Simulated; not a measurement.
# Li2N2O6, a composed functional: a self-consistent calculation at fixed positions

Program: an electronic-structure code (development build), plane waves with its own PAW datasets. The cell is strained, with displaced atoms. It was generated, and needn't be a real material.

## Input

Lengths are in Å, energies in eV and positions fractional. Keys for the starting density, mixing and convergence are left out.

```yaml
crystal:
  lattice:
    - [2.001175, -4.232813, 0.027614]
    - [0.019074, 2.570724, -3.937353]
    - [6.091806, 0.024693, -0.011838]
  atoms:
    - { symbol: Li, position: [0.995354, 0.994948, 0.002247] }
    - { symbol: Li, position: [0.992544, 0.494772, 0.49939] }
    - { symbol: "N", position: [0.514671, 0.756567, 0.74431] }
    - { symbol: "N", position: [0.499386, 0.249484, 0.247971] }
    - { symbol: O, position: [0.991162, 0.74738, 0.748772] }
    - { symbol: O, position: [0.501662, 0.24199, 0.750934] }
    - { symbol: O, position: [0.021233, 0.265716, 0.743504] }
    - { symbol: O, position: [0.017804, 0.255621, 0.248887] }
    - { symbol: O, position: [0.489238, 0.764358, 0.251933] }
    - { symbol: O, position: [0.993462, 0.729391, 0.244466] }
kpoints:
  mp_grid: { grid: [3, 3, 2], shift: [0, 0, 0] }
magnetization:
  spin_polarized: false
scf:
  occupations: { method: cold, width: 0.1659 }
hamiltonian:
  pseudopotentials: { kind: paw }
  xc:
    exchange: pbe
    correlation: pbe
    exx: { coeff: 0.191, omega: 0.225 }
basis:
  ecutwfc: 420
```

## Result

The hybrid ran on the mesh above. Its free energy and density were then corrected to a 5×5×4 mesh, by adding the change that a PBE run showed between the two meshes.

- Free energy: -4543.1453 eV per cell, -454.3145 eV per atom (its zero depends on the PAW datasets)
- Valence electrons: 52
- k-points at the start of the run: 10
- Spin: not polarised

Electrons near each atom are the smooth valence density's integral over a sphere (radii in Å: Li 1.40, N 1.02, O 0.95). The spheres may overlap, only waves up to 11 Å⁻¹ are summed, and the values aren't ionic charges.

| Atom | Electrons |
|---|---|
| Li 1 | 4.68 |
| Li 2 | 5.03 |
| N 3 | 3.90 |
| N 4 | 3.90 |
| O 5 | 5.20 |
| O 6 | 5.24 |
| O 7 | 5.20 |
| O 8 | 5.21 |
| O 9 | 5.24 |
| O 10 | 5.21 |

Long-wave Fourier components of the smooth valence density, as its integral over the cell times exp(-iG·r), in electrons:

| h k l | d, Å | Re | Im |
|---|---|---|---|
| 0 0 1 | 5.300 | -0.17 | -0.04 |
| 1 0 1 | 3.983 | -0.63 | -0.07 |
| 0 1 0 | 3.918 | -0.53 | -0.04 |
| 1 -1 0 | 3.912 | -0.59 | -0.09 |
| 0 1 1 | 3.678 | 6.67 | 0.32 |
| 1 -1 1 | 3.649 | 6.71 | 0.50 |
| 1 0 0 | 3.534 | 6.60 | -0.50 |
| 1 0 2 | 2.921 | 1.47 | 0.09 |
| 1 -1 -1 | 2.808 | 1.35 | -1.31 |
| 0 1 -1 | 2.800 | 1.39 | 0.02 |
| 0 0 2 | 2.650 | -24.2 | -0.82 |
| 0 1 2 | 2.549 | 0.42 | 0.03 |
| 1 -1 2 | 2.531 | 0.55 | -0.06 |
| 1 0 -1 | 2.437 | 0.52 | 0.03 |

This state isn't known to be the ground state.
